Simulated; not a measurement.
# Ba3Pb3Na3, a composed functional: a self-consistent calculation at fixed positions

Program: an electronic-structure code (development build), plane waves with its own PAW datasets. The cell is a known structure type with other elements put in, at an estimated volume. It was generated, and needn't be a real material.

## Input

Lengths are in Å, energies in eV and positions fractional. Keys for the starting density, mixing and convergence are left out.

```yaml
crystal:
  lattice:
    - [4.257703, 7.374553, 0.0]
    - [-4.257703, 7.374553, 0.0]
    - [0.0, 0.0, 5.046203]
  atoms:
    - { symbol: Ba, position: [0.4195, 0.5805, 0.0] }
    - { symbol: Ba, position: [0.5805, 0.0, 0.0] }
    - { symbol: Ba, position: [0.0, 0.4195, 0.0] }
    - { symbol: Pb, position: [0.0, 0.0, 0.0] }
    - { symbol: Na, position: [0.241, 0.0, 0.5] }
    - { symbol: Na, position: [0.0, 0.759, 0.5] }
    - { symbol: Na, position: [0.759, 0.241, 0.5] }
    - { symbol: Pb, position: [0.6667, 0.6666, 0.5] }
    - { symbol: Pb, position: [0.3333, 0.3334, 0.5] }
kpoints:
  mp_grid: { grid: [1, 1, 2], shift: [0, 0, 0] }
magnetization:
  spin_polarized: false
scf:
  occupations: { method: fermi_dirac }
hamiltonian:
  pseudopotentials: { kind: paw }
  xc:
    exchange: pbe
    correlation: pbe
    exx: { coeff: 0.212, omega: 0.228 }
basis:
  ecutwfc: 420
```

## Result

The hybrid ran on the mesh above. Its free energy and density were then corrected to a 3×3×4 mesh, by adding the change that a PBE run showed between the two meshes.

- Free energy: -58052.6620 eV per cell, -6450.2958 eV per atom (its zero depends on the PAW datasets)
- Valence electrons: 99
- k-points at the start of the run: 2
- Spin: not polarised

Electrons near each atom are the smooth valence density's integral over a sphere (radii in Å: Ba 1.40, Pb 1.40, Na 1.40). The spheres may overlap, only waves up to 11 Å⁻¹ are summed, and the values aren't ionic charges.

| Atom | Electrons |
|---|---|
| Ba 1 | 7.36 |
| Ba 2 | 7.36 |
| Ba 3 | 7.36 |
| Pb 4 | 12.09 |
| Na 5 | 8.31 |
| Na 6 | 8.31 |
| Na 7 | 8.31 |
| Pb 8 | 12.12 |
| Pb 9 | 12.12 |

Long-wave Fourier components of the smooth valence density, as its integral over the cell times exp(-iG·r), in electrons:

| h k l | d, Å | Re | Im |
|---|---|---|---|
| 0 1 0 | 7.375 | 3.24 | 0.00 |
| 1 0 0 | 7.375 | 3.26 | 0.00 |
| 1 1 0 | 7.375 | 3.26 | 0.00 |
| 0 0 1 | 5.046 | -15.2 | 0.00 |
| 1 2 0 | 4.258 | 16.9 | -4.09 |
| 1 -1 0 | 4.258 | 16.9 | -4.09 |
| 2 1 0 | 4.258 | 16.9 | 4.09 |
| 0 1 1 | 4.165 | 7.61 | 0.00 |
| 0 1 -1 | 4.165 | 7.61 | 0.00 |
| 1 0 1 | 4.165 | 7.59 | 0.00 |
| 1 0 -1 | 4.165 | 7.59 | 0.00 |
| 1 1 1 | 4.165 | 7.59 | 0.00 |
| 1 1 -1 | 4.165 | 7.59 | 0.00 |
| 0 2 0 | 3.687 | 2.52 | 0.00 |

This state isn't known to be the ground state.
